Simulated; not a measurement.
# Cd4As6F2, PBE: a self-consistent calculation at fixed positions

Program: an electronic-structure code (development build), plane waves with its own PAW datasets. The cell is a known structure type with other elements put in, then strained and with its atoms displaced. It was generated, and needn't be a real material.

## Input

Lengths are in Å, energies in eV and positions fractional. Keys for the starting density, mixing and convergence are left out.

```yaml
crystal:
  lattice:
    - [4.098978, 4.436487, 0.065028]
    - [3.849386, -4.216661, 0.118069]
    - [1.32818, 0.085676, -7.579847]
  atoms:
    - { symbol: Cd, position: [0.158001, 0.850812, 0.9927] }
    - { symbol: Cd, position: [0.848831, 0.150536, 0.504236] }
    - { symbol: Cd, position: [0.654957, 0.366618, 0.901314] }
    - { symbol: Cd, position: [0.369, 0.644482, 0.416203] }
    - { symbol: As, position: [0.171844, 0.07945, 0.684433] }
    - { symbol: As, position: [0.090192, 0.168262, 0.166497] }
    - { symbol: As, position: [0.050954, 0.444856, 0.968268] }
    - { symbol: As, position: [0.452014, 0.030693, 0.469213] }
    - { symbol: As, position: [0.402322, 0.316238, 0.24091] }
    - { symbol: As, position: [0.32619, 0.392806, 0.735543] }
    - { symbol: F, position: [0.631911, 0.86655, 0.962248] }
    - { symbol: F, position: [0.880672, 0.616836, 0.46558] }
kpoints:
  mp_grid: { grid: [3, 3, 3], shift: [0.5, 0.5, 0.5] }
magnetization:
  spin_polarized: false
scf:
  occupations: { method: fermi_dirac }
  lower_state_search: "off"
hamiltonian:
  pseudopotentials: { kind: paw }
  xc: pbe
basis:
  ecutwfc: 420
```

## Result

- Free energy: -63767.2475 eV per cell, -5313.9373 eV per atom (its zero depends on the PAW datasets)
- Energy extrapolated to zero smearing: -63767.2468 eV per cell
- Valence electrons: 184
- k-points at the start of the run: 14
- Spin: not polarised

Electrons near each atom are the smooth valence density's integral over a sphere (radii in Å: Cd 1.40, As 1.40, F 0.96). The spheres may overlap, only waves up to 11 Å⁻¹ are summed, and the values aren't ionic charges.

| Atom | Electrons |
|---|---|
| Cd 1 | 18.95 |
| Cd 2 | 18.74 |
| Cd 3 | 18.75 |
| Cd 4 | 18.96 |
| As 5 | 14.73 |
| As 6 | 14.73 |
| As 7 | 14.63 |
| As 8 | 14.55 |
| As 9 | 14.51 |
| As 10 | 14.69 |
| F 11 | 6.59 |
| F 12 | 6.59 |

Long-wave Fourier components of the smooth valence density, as its integral over the cell times exp(-iG·r), in electrons:

| h k l | d, Å | Re | Im |
|---|---|---|---|
| 0 0 1 | 7.608 | -0.06 | 3.67 |
| 1 0 0 | 5.973 | -1.24 | -35.7 |
| 0 1 0 | 5.662 | 0.57 | -34.7 |
| 1 0 1 | 5.007 | 13.3 | 0.35 |
| 0 1 1 | 4.773 | -9.30 | -2.08 |
| 1 0 -1 | 4.440 | 24.0 | -7.98 |
| 0 1 -1 | 4.342 | -20.8 | 4.15 |
| 1 -1 0 | 4.321 | 4.94 | -0.06 |
| 1 1 0 | 3.926 | 21.1 | -6.30 |
| 0 0 2 | 3.804 | 39.1 | 20.8 |
| 1 -1 1 | 3.780 | 12.9 | -25.6 |
| 1 -1 -1 | 3.735 | -9.53 | -25.0 |
| 1 1 1 | 3.722 | -0.09 | 0.50 |
| 1 0 2 | 3.404 | -1.25 | -0.91 |

This state isn't known to be the ground state.
